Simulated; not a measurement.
# TeO2La2, r2SCAN: a self-consistent calculation at fixed positions

Program: an electronic-structure code (development build), plane waves with its own PAW datasets. The cell is strained, with displaced atoms. It was generated, and needn't be a real material.

## Input

Lengths are in Å, energies in eV and positions fractional. Keys for the starting density, mixing and convergence are left out.

```yaml
crystal:
  lattice:
    - [-0.004179, 4.220525, 0.0512]
    - [4.174992, -0.004179, 0.006616]
    - [2.074899, 2.026861, -6.620788]
  atoms:
    - { symbol: Te, position: [0.008863, 0.956368, 0.026878] }
    - { symbol: O, position: [0.266591, 0.720971, 0.519241] }
    - { symbol: O, position: [0.738786, 0.205681, 0.530255] }
    - { symbol: La, position: [0.297672, 0.304877, 0.343353] }
    - { symbol: La, position: [0.653032, 0.661107, 0.690142] }
kpoints:
  mp_grid: { grid: [5, 5, 3], shift: [0.0, 0.0, 0.0] }
magnetization:
  spin_polarized: false
scf:
  occupations: { method: gaussian, width: 0.1195 }
  lower_state_search: "off"
hamiltonian:
  pseudopotentials: { kind: paw }
  xc: r2scan
basis:
  ecutwfc: 500
```

## Result

- Free energy: -20672.3927 eV per cell, -4134.4785 eV per atom (its zero depends on the PAW datasets)
- Energy extrapolated to zero smearing: -20672.3927 eV per cell
- Valence electrons: 50
- k-points at the start of the run: 38
- Spin: not polarised

Electrons near each atom are the smooth valence density's integral over a sphere (radii in Å: Te 1.40, O 0.95, La 1.40). The spheres may overlap, only waves up to 11 Å⁻¹ are summed, and the values aren't ionic charges.

| Atom | Electrons |
|---|---|
| Te 1 | 14.19 |
| O 2 | 5.74 |
| O 3 | 5.75 |
| La 4 | 8.18 |
| La 5 | 8.27 |

Long-wave Fourier components of the smooth valence density, as the integral over the cell of the density times exp(-iG·r), in electrons:

| h k l | d, Å | Re | Im |
|---|---|---|---|
| 0 0 1 | 6.648 | -5.24 | 0.23 |
| 1 0 0 | 4.051 | 5.71 | -1.45 |
| 1 0 1 | 3.994 | 5.00 | -3.08 |
| 0 1 0 | 3.987 | 6.68 | 2.77 |
| 0 1 1 | 3.980 | 4.52 | 1.19 |
| 0 0 2 | 3.324 | 13.7 | -5.29 |
| 1 0 -1 | 3.094 | 19.0 | 3.43 |
| 0 1 -1 | 3.044 | 16.0 | 5.56 |
| 0 1 2 | 3.034 | 17.4 | -1.43 |
| 1 0 2 | 3.020 | 16.6 | -4.06 |
| 1 -1 0 | 2.971 | 7.82 | -0.39 |
| 1 1 1 | 2.965 | 7.83 | 1.14 |
| 1 -1 -1 | 2.728 | 13.8 | -2.65 |
| 1 1 0 | 2.728 | 12.6 | 2.56 |

This state isn't known to be the ground state.
